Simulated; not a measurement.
# Fe2Se2, PBE +U: a self-consistent calculation at fixed positions

Program: an electronic-structure code (development build), plane waves with its own PAW datasets. The cell is a known structure type with other elements put in, at an estimated volume. It was generated, and needn't be a real material.

## Input

Lengths are in Å, energies in eV and positions fractional. Keys for the starting density, mixing and convergence are left out.

```yaml
crystal:
  lattice:
    - [5.46852244, 2.73426122, 2.73426122]
    - [2.73426122, 5.46852244, 2.73426122]
    - [2.73426122, 2.73426122, 5.46852244]
  symmetry: { detect: false, time_reversal: true }
  atoms:
    - { symbol: Fe, position: [0.0, 0.0, 0.0], spin: 4.0 }
    - { symbol: Fe, position: [0.5, 0.5, 0.5], spin: -4.0 }
    - { symbol: Se, position: [0.25, 0.25, 0.25] }
    - { symbol: Se, position: [0.75, 0.75, 0.75] }
kpoints:
  mp_grid: { grid: [6, 6, 6], shift: [0.0, 0.0, 0.0] }
magnetization:
  spin_polarized: true
scf:
  occupations: { method: gaussian, width: 0.0276 }
hamiltonian:
  pseudopotentials: { kind: paw }
  xc: pbe
  hubbard:
    projectors: all-electron-ortho-atomic
    sites: [{ species: Fe, l: d, u_eff: 4.72 }]
basis:
  ecutwfc: 420
```

## Result

- Free energy: -19896.3423 eV per cell, -4974.0856 eV per atom (its zero depends on the PAW datasets)
- Energy extrapolated to zero smearing: -19896.3423 eV per cell
- Valence electrons: 64
- k-points at the start of the run: 112
- Spin: collinear
- Total spin moment of the cell: about 0.0 μB

Electrons near each atom are the smooth valence density's integral over a sphere (radii in Å: Fe 1.40, Se 1.40). The spheres may overlap, only waves up to 11 Å⁻¹ are summed, and the values aren't ionic charges. The spin moments are the program's own, from other spheres that don't overlap.

| Atom | Electrons | Spin moment, μB |
|---|---|---|
| Fe 1 | 14.88 | 3.58 |
| Fe 2 | 14.88 | -3.58 |
| Se 3 | 15.12 | 0.00 |
| Se 4 | 15.12 | 0.00 |

Long-wave Fourier components of the smooth valence density, as the integral over the cell of the density times exp(-iG·r), in electrons:

| h k l | d, Å | Re | Im |
|---|---|---|---|
| 1 0 0 | 3.298 | -0.08 | 0.00 |
| 0 0 1 | 3.298 | 0.08 | 0.00 |
| 0 1 1 | 3.157 | 0.62 | 0.00 |
| 1 0 1 | 3.157 | 0.65 | 0.00 |
| 1 1 0 | 3.157 | 0.62 | 0.00 |
| 2 2 2 | 3.157 | 0.59 | 0.00 |
| 1 2 1 | 2.734 | 41.7 | 0.00 |
| 2 1 1 | 2.734 | 41.8 | 0.00 |
| 1 1 2 | 2.734 | 41.8 | 0.00 |
| 3 2 2 | 2.105 | -0.20 | 0.00 |
| 2 2 3 | 2.105 | 0.20 | 0.00 |
| 1 -1 0 | 1.933 | 31.4 | 0.00 |
| 3 3 2 | 1.933 | 31.2 | 0.00 |
| 3 2 3 | 1.933 | 31.4 | 0.00 |

This state isn't known to be the ground state.
